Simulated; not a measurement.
# SO4Zn, PBE: a self-consistent calculation at fixed positions

Program: an electronic-structure code (development build), plane waves with its own PAW datasets. The cell is strained, with displaced atoms. It was generated, and needn't be a real material.

## Input

Lengths are in Å, energies in eV and positions fractional. Keys for the starting density, mixing and convergence are left out.

```yaml
crystal:
  lattice:
    - [0.061067, 3.617213, 3.376288]
    - [3.454929, 0.110542, 3.326812]
    - [3.567593, 3.680402, -0.002122]
  atoms:
    - { symbol: S, position: [0.002342, 0.00093, 0.993199] }
    - { symbol: O, position: [0.870254, 0.895103, 0.878671] }
    - { symbol: O, position: [0.868272, 0.884754, 0.363786] }
    - { symbol: O, position: [0.362059, 0.888862, 0.867318] }
    - { symbol: O, position: [0.884881, 0.351278, 0.887026] }
    - { symbol: Zn, position: [0.761962, 0.730852, 0.758496] }
kpoints:
  mp_grid: { grid: [5, 5, 5], shift: [0.5, 0.0, 0.5] }
magnetization:
  spin_polarized: false
scf:
  occupations: { method: fermi_dirac }
  lower_state_search: "off"
hamiltonian:
  pseudopotentials: { kind: paw }
  xc: pbe
basis:
  ecutwfc: 420
```

## Result

- Free energy: -6481.6137 eV per cell, -1080.2689 eV per atom (its zero depends on the PAW datasets)
- Energy extrapolated to zero smearing: -6481.6137 eV per cell
- Valence electrons: 42
- k-points at the start of the run: 63
- Spin: not polarised

Electrons near each atom are the smooth valence density's integral over a sphere (radii in Å: S 1.32, O 0.95, Zn 1.40). The spheres may overlap, only waves up to 11 Å⁻¹ are summed, and the values aren't ionic charges.

| Atom | Electrons |
|---|---|
| S 1 | 11.07 |
| O 2 | 6.23 |
| O 3 | 6.12 |
| O 4 | 6.25 |
| O 5 | 6.49 |
| Zn 6 | 16.35 |

Long-wave Fourier components of the smooth valence density, as its integral over the cell times exp(-iG·r), in electrons:

| h k l | d, Å | Re | Im |
|---|---|---|---|
| 0 0 1 | 4.073 | 11.6 | 16.5 |
| 1 1 1 | 4.068 | 11.5 | -16.0 |
| 1 0 0 | 3.983 | 11.6 | 16.4 |
| 0 1 0 | 3.906 | 10.9 | 15.0 |
| 1 0 1 | 3.590 | -4.23 | 1.28 |
| 0 1 1 | 3.477 | -4.81 | -0.58 |
| 1 1 0 | 3.352 | -5.20 | -0.48 |
| 1 1 2 | 2.562 | 9.30 | -0.18 |
| 2 1 1 | 2.468 | 8.94 | -0.60 |
| 1 -1 0 | 2.438 | 8.71 | -0.32 |
| 0 1 -1 | 2.433 | 8.77 | -0.06 |
| 1 0 -1 | 2.432 | 8.84 | -0.03 |
| 1 2 1 | 2.395 | 8.75 | 0.96 |
| 2 1 2 | 2.180 | -1.92 | 1.23 |

This state isn't known to be the ground state.
